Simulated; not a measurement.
# Au2CeGa3, a composed functional: a self-consistent calculation at fixed positions

Program: an electronic-structure code (development build), plane waves with its own PAW datasets. The cell is a known structure type with other elements put in, then strained and with its atoms displaced. It was generated, and needn't be a real material.

## Input

Lengths are in Å, energies in eV and positions fractional. Keys for the starting density, mixing and convergence are left out.

```yaml
crystal:
  lattice:
    - [5.524384, 0.001486, -0.007064]
    - [-2.760905, 4.783532, 0.011078]
    - [-0.005568, 0.006869, 4.362096]
  atoms:
    - { symbol: Au, position: [0.322881, 0.655553, 0.978775] }
    - { symbol: Au, position: [0.675226, 0.352168, 0.033909] }
    - { symbol: Ce, position: [0.00465, 0.010768, 0.015127] }
    - { symbol: Ga, position: [0.511646, 0.990524, 0.498202] }
    - { symbol: Ga, position: [0.476411, 0.483753, 0.494052] }
    - { symbol: Ga, position: [0.979305, 0.50167, 0.492412] }
kpoints:
  mp_grid: { grid: [4, 4, 4], shift: [0.0, 0.0, 0.0] }
magnetization:
  spin_polarized: false
scf:
  occupations: { method: tetrahedron }
  lower_state_search: "off"
hamiltonian:
  pseudopotentials: { kind: paw }
  xc: { exchange: { slater: 0.18, rpbe: 0.82 }, correlation: pbe }
basis:
  ecutwfc: 420
```

## Result

- Free energy: -44031.5162 eV per cell, -7338.5860 eV per atom (its zero depends on the PAW datasets)
- Valence electrons: 89
- k-points at the start of the run: 36
- Spin: not polarised

Electrons near each atom are the smooth valence density's integral over a sphere (radii in Å: Au 1.40, Ce 1.40, Ga 1.40). The spheres may overlap, only waves up to 11 Å⁻¹ are summed, and the values aren't ionic charges.

| Atom | Electrons |
|---|---|
| Au 1 | 18.03 |
| Au 2 | 18.04 |
| Ce 3 | 9.26 |
| Ga 4 | 12.07 |
| Ga 5 | 12.14 |
| Ga 6 | 12.16 |

Long-wave Fourier components of the smooth valence density, as its integral over the cell times exp(-iG·r), in electrons:

| h k l | d, Å | Re | Im |
|---|---|---|---|
| 1 0 0 | 4.785 | -16.9 | 0.29 |
| 0 1 0 | 4.784 | -21.0 | -0.46 |
| 1 -1 0 | 4.783 | -17.5 | 0.29 |
| 0 0 1 | 4.362 | 4.54 | -2.90 |
| 1 -1 -1 | 3.229 | 6.62 | -0.42 |
| 0 1 1 | 3.228 | -3.31 | 1.30 |
| 1 0 -1 | 3.225 | -0.36 | -0.87 |
| 1 0 1 | 3.223 | 7.30 | -0.91 |
| 0 1 -1 | 3.218 | 3.77 | -0.42 |
| 1 -1 1 | 3.217 | -1.02 | -0.31 |
| 1 1 0 | 2.763 | 16.3 | 0.45 |
| 2 -1 0 | 2.762 | 17.1 | -4.95 |
| 1 -2 0 | 2.761 | 16.6 | 5.03 |
| 2 0 0 | 2.393 | 14.7 | 2.90 |

This state isn't known to be the ground state.
